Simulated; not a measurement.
# CaTe, BLYP: a self-consistent calculation at fixed positions

Program: an electronic-structure code (development build), plane waves with its own PAW datasets. The cell is a known structure type with other elements put in, at an estimated volume. It was generated, and needn't be a real material.

## Input

Lengths are in Å, energies in eV and positions fractional. Keys for the starting density, mixing and convergence are left out.

```yaml
crystal:
  lattice:
    - [0.0, 3.141105, 3.141105]
    - [3.141105, 0.0, 3.141105]
    - [3.141105, 3.141105, 0.0]
  atoms:
    - { symbol: Ca, position: [0.0, 0.0, 0.0] }
    - { symbol: Te, position: [0.5, 0.5, 0.5] }
kpoints:
  mp_grid: { grid: [5, 5, 5], shift: [0.0, 0.0, 0.0] }
magnetization:
  spin_polarized: false
scf:
  occupations: { method: fermi_dirac }
  lower_state_search: "off"
hamiltonian:
  pseudopotentials: { kind: paw }
  xc: blyp
basis:
  ecutwfc: 420
```

## Result

- Free energy: -8823.2871 eV per cell, -4411.6435 eV per atom (its zero depends on the PAW datasets)
- Energy extrapolated to zero smearing: -8823.2871 eV per cell
- Valence electrons: 26
- k-points at the start of the run: 10
- Spin: not polarised

Electrons near each atom are the smooth valence density's integral over a sphere (radii in Å: Ca 1.40, Te 1.40). The spheres may overlap, only waves up to 11 Å⁻¹ are summed, and the values aren't ionic charges.

| Atom | Electrons |
|---|---|
| Ca 1 | 8.42 |
| Te 2 | 14.31 |

Long-wave Fourier components of the smooth valence density, as its integral over the cell times exp(-iG·r), in electrons:

| h k l | d, Å | Re | Im |
|---|---|---|---|
| 0 0 1 | 3.627 | -4.57 | 0.00 |
| 0 1 0 | 3.627 | -4.57 | 0.00 |
| 1 0 0 | 3.627 | -4.57 | 0.00 |
| 1 1 1 | 3.627 | -4.57 | 0.00 |
| 0 1 1 | 3.141 | 15.7 | 0.00 |
| 1 0 1 | 3.141 | 15.7 | 0.00 |
| 1 1 0 | 3.141 | 15.7 | 0.00 |
| 1 2 1 | 2.221 | 10.9 | 0.00 |
| 2 1 1 | 2.221 | 10.9 | 0.00 |
| 0 1 -1 | 2.221 | 10.9 | 0.00 |
| 1 0 -1 | 2.221 | 10.9 | 0.00 |
| 1 1 2 | 2.221 | 10.9 | 0.00 |
| 1 -1 0 | 2.221 | 10.9 | 0.00 |
| 0 1 2 | 1.894 | -2.16 | 0.00 |

This state isn't known to be the ground state.
